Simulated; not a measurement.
# Cd2F4SrFeO2, PBE: a self-consistent calculation at fixed positions

Program: an electronic-structure code (development build), plane waves with its own PAW datasets. The cell is a stack of two films. It was generated, and needn't be a real material.

## Input

Lengths are in Å, energies in eV and positions fractional. Keys for the starting density, mixing and convergence are left out.

```yaml
crystal:
  lattice:
    - [3.691701, -0.03412, -0.059934]
    - [0.04393, -4.836437, -0.054781]
    - [-0.139624, 0.099122, 8.442996]
  atoms:
    - { symbol: Cd, position: [0.213883, 0.97466, 0.144122] }
    - { symbol: Cd, position: [0.69977, 0.496749, 0.396147] }
    - { symbol: F, position: [0.693937, 0.208524, 0.160456] }
    - { symbol: F, position: [0.198047, 0.729797, 0.410899] }
    - { symbol: F, position: [0.688586, 0.721594, 0.1282] }
    - { symbol: F, position: [0.179624, 0.219472, 0.400848] }
    - { symbol: Sr, position: [0.105984, 0.283215, 0.871301] }
    - { symbol: Fe, position: [0.614501, 0.843243, 0.706196] }
    - { symbol: O, position: [0.635313, 0.790855, 0.890691] }
    - { symbol: O, position: [0.624316, 0.316167, 0.693554] }
kpoints:
  mp_grid: { grid: [5, 4, 2], shift: [0.5, 0.5, 0.5] }
magnetization:
  spin_polarized: true
scf:
  occupations: { method: fermi_dirac, width: 0.1167 }
hamiltonian:
  pseudopotentials: { kind: paw }
  xc: pbe
basis:
  ecutwfc: 420
```

## Result

- Free energy: -28900.0802 eV per cell, -2890.0080 eV per atom (its zero depends on the PAW datasets)
- Energy extrapolated to zero smearing: -28900.0093 eV per cell
- Valence electrons: 106
- k-points at the start of the run: 20
- Spin: collinear
- Total spin moment of the cell: about 3.3 μB

Electrons near each atom are the smooth valence density's integral over a sphere (radii in Å: Cd 1.40, F 0.96, Sr 1.40, Fe 1.40, O 0.95). The spheres may overlap, only waves up to 11 Å⁻¹ are summed, and the values aren't ionic charges. The spin moments are the program's own, from other spheres that don't overlap.

| Atom | Electrons | Spin moment, μB |
|---|---|---|
| Cd 1 | 18.71 | 0.01 |
| Cd 2 | 18.62 | 0.00 |
| F 3 | 6.71 | 0.00 |
| F 4 | 6.69 | 0.01 |
| F 5 | 6.70 | 0.01 |
| F 6 | 6.68 | 0.00 |
| Sr 7 | 8.14 | 0.00 |
| Fe 8 | 16.19 | 2.29 |
| O 9 | 5.75 | 0.19 |
| O 10 | 5.53 | 0.04 |

Long-wave Fourier components of the smooth valence density, as its integral over the cell times exp(-iG·r), in electrons:

| h k l | d, Å | Re | Im |
|---|---|---|---|
| 0 0 1 | 8.438 | -1.98 | -14.3 |
| 0 1 0 | 4.835 | 5.99 | 7.16 |
| 0 1 -1 | 4.237 | 25.0 | -0.30 |
| 0 0 2 | 4.219 | -12.4 | 0.87 |
| 0 1 1 | 4.155 | 17.2 | 2.39 |
| 1 0 0 | 3.690 | -12.8 | 11.7 |
| 1 0 -1 | 3.422 | 14.3 | 3.21 |
| 1 0 1 | 3.341 | -7.57 | -16.4 |
| 0 1 -2 | 3.215 | -17.3 | 27.0 |
| 0 1 2 | 3.144 | -5.29 | -30.3 |
| 1 1 0 | 2.959 | -4.30 | -31.8 |
| 1 -1 0 | 2.908 | 8.98 | -10.5 |
| 1 1 -1 | 2.827 | 6.87 | 17.4 |
| 1 0 -2 | 2.823 | 9.58 | -15.1 |

This state isn't known to be the ground state.
